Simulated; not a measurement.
# Sr2Mg2F8, r2SCAN: a self-consistent calculation at fixed positions

Program: an electronic-structure code (development build), plane waves with its own PAW datasets. The cell is strained, with displaced atoms. It was generated, and needn't be a real material.

## Input

Lengths are in Å, energies in eV and positions fractional. Keys for the starting density, mixing and convergence are left out.

```yaml
crystal:
  lattice:
    - [3.973225, -0.071729, 0.074609]
    - [2.118592, -7.586785, 0.159386]
    - [-0.106844, 0.095016, -5.750722]
  atoms:
    - { symbol: Sr, position: [0.313987, 0.324177, 0.954661] }
    - { symbol: Sr, position: [0.6399, 0.675912, 0.455191] }
    - { symbol: Mg, position: [0.916507, 0.170101, 0.395963] }
    - { symbol: Mg, position: [0.077905, 0.837112, 0.929083] }
    - { symbol: F, position: [0.865032, 0.309711, 0.721945] }
    - { symbol: F, position: [0.15242, 0.683538, 0.17651] }
    - { symbol: F, position: [0.009078, 0.936757, 0.564769] }
    - { symbol: F, position: [0.952314, 0.065879, 0.087473] }
    - { symbol: F, position: [0.762459, 0.404756, 0.198856] }
    - { symbol: F, position: [0.19303, 0.593814, 0.715942] }
    - { symbol: F, position: [0.408523, 0.173812, 0.374451] }
    - { symbol: F, position: [0.581873, 0.837289, 0.878871] }
kpoints:
  mp_grid: { grid: [5, 3, 3], shift: [0.0, 0.0, 0.5] }
magnetization:
  spin_polarized: false
scf:
  occupations: { method: fermi_dirac, width: 0.0369 }
  lower_state_search: "off"
hamiltonian:
  pseudopotentials: { kind: paw }
  xc: r2scan
basis:
  ecutwfc: 500
```

## Result

- Free energy: -17465.3457 eV per cell, -1455.4455 eV per atom (its zero depends on the PAW datasets)
- Energy extrapolated to zero smearing: -17465.3457 eV per cell
- Valence electrons: 96
- k-points at the start of the run: 23
- Spin: not polarised

Electrons near each atom are the smooth valence density's integral over a sphere (radii in Å: Sr 1.40, Mg 1.40, F 0.96). The spheres may overlap, only waves up to 11 Å⁻¹ are summed, and the values aren't ionic charges.

| Atom | Electrons |
|---|---|
| Sr 1 | 8.04 |
| Sr 2 | 7.95 |
| Mg 3 | 9.68 |
| Mg 4 | 9.81 |
| F 5 | 6.77 |
| F 6 | 6.78 |
| F 7 | 6.74 |
| F 8 | 6.80 |
| F 9 | 6.77 |
| F 10 | 6.75 |
| F 11 | 6.77 |
| F 12 | 6.77 |

Long-wave Fourier components of the smooth valence density, as its integral over the cell times exp(-iG·r), in electrons:

| h k l | d, Å | Re | Im |
|---|---|---|---|
| 0 1 0 | 7.544 | 4.26 | -0.72 |
| 0 0 1 | 5.745 | 3.15 | -1.66 |
| 0 1 -1 | 4.642 | 9.32 | 6.99 |
| 0 1 1 | 4.503 | -10.7 | 4.53 |
| 1 1 0 | 3.872 | 18.8 | 0.93 |
| 1 0 0 | 3.807 | 19.2 | 0.44 |
| 0 2 0 | 3.772 | -16.5 | 0.34 |
| 1 1 -1 | 3.278 | 4.94 | 12.3 |
| 1 0 -1 | 3.213 | -3.45 | -8.95 |
| 0 2 -1 | 3.200 | 16.2 | 17.8 |
| 1 2 0 | 3.170 | -2.02 | 1.15 |
| 1 1 1 | 3.148 | -3.22 | 4.51 |
| 1 0 1 | 3.135 | 6.69 | -6.82 |
| 0 2 1 | 3.108 | -17.3 | 18.4 |

This state isn't known to be the ground state.
